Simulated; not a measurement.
# BaF6Cr, r2SCAN: a self-consistent calculation at fixed positions

Program: an electronic-structure code (development build), plane waves with its own PAW datasets. The cell matches entry 1525278 of the Crystallography Open Database, at 0.995 times its volume per atom.

## Input

Lengths are in Å, energies in eV and positions fractional. Keys for the starting density, mixing and convergence are left out.

```yaml
crystal:
  lattice:
    - [3.65803653, 2.11196699, 2.37512798]
    - [-3.65803653, 2.11196699, 2.37512798]
    - [0.0, -4.22393398, 2.37512798]
  atoms:
    - { symbol: Ba, position: [0.5, 0.5, 0.5] }
    - { symbol: F, position: [0.26, 0.897, 0.26] }
    - { symbol: F, position: [0.26, 0.26, 0.897] }
    - { symbol: F, position: [0.897, 0.26, 0.26] }
    - { symbol: F, position: [0.74, 0.103, 0.74] }
    - { symbol: F, position: [0.103, 0.74, 0.74] }
    - { symbol: F, position: [0.74, 0.74, 0.103] }
    - { symbol: Cr, position: [0.0, 0.0, 0.0] }
kpoints:
  mp_grid: { grid: [4, 4, 4], shift: [0.5, 0.5, 0.5] }
magnetization:
  spin_polarized: false
scf:
  occupations: { method: fermi_dirac }
  lower_state_search: "off"
hamiltonian:
  pseudopotentials: { kind: paw }
  xc: r2scan
basis:
  ecutwfc: 500
```

## Result

- Free energy: -14213.8205 eV per cell, -1776.7276 eV per atom (its zero depends on the PAW datasets)
- Energy extrapolated to zero smearing: -14213.6464 eV per cell
- Valence electrons: 66
- k-points at the start of the run: 10
- Spin: not polarised

Electrons near each atom are the smooth valence density's integral over a sphere (radii in Å: Ba 1.40, F 0.96, Cr 1.40). The spheres may overlap, only waves up to 11 Å⁻¹ are summed, and the values aren't ionic charges.

| Atom | Electrons |
|---|---|
| Ba 1 | 7.30 |
| F 2 | 6.74 |
| F 3 | 6.74 |
| F 4 | 6.74 |
| F 5 | 6.74 |
| F 6 | 6.74 |
| F 7 | 6.74 |
| Cr 8 | 15.26 |

Long-wave Fourier components of the smooth valence density, as its integral over the cell times exp(-iG·r), in electrons:

| h k l | d, Å | Re | Im |
|---|---|---|---|
| 0 0 1 | 4.735 | 13.8 | 0.00 |
| 0 1 0 | 4.735 | 13.8 | 0.00 |
| 1 0 0 | 4.735 | 13.8 | 0.00 |
| 0 1 -1 | 3.658 | 11.1 | 0.00 |
| 1 0 -1 | 3.658 | 11.1 | 0.00 |
| 1 -1 0 | 3.658 | 11.1 | 0.00 |
| 1 1 0 | 3.105 | 14.1 | 0.00 |
| 0 1 1 | 3.105 | 14.1 | 0.00 |
| 1 0 1 | 3.105 | 14.1 | 0.00 |
| 1 1 -1 | 2.895 | 15.1 | 0.00 |
| 1 -1 1 | 2.895 | 15.1 | 0.00 |
| 1 -1 -1 | 2.895 | 15.1 | 0.00 |
| 1 1 1 | 2.375 | -18.8 | 0.00 |
| 0 0 2 | 2.367 | -6.42 | 0.00 |

This state isn't known to be the ground state.
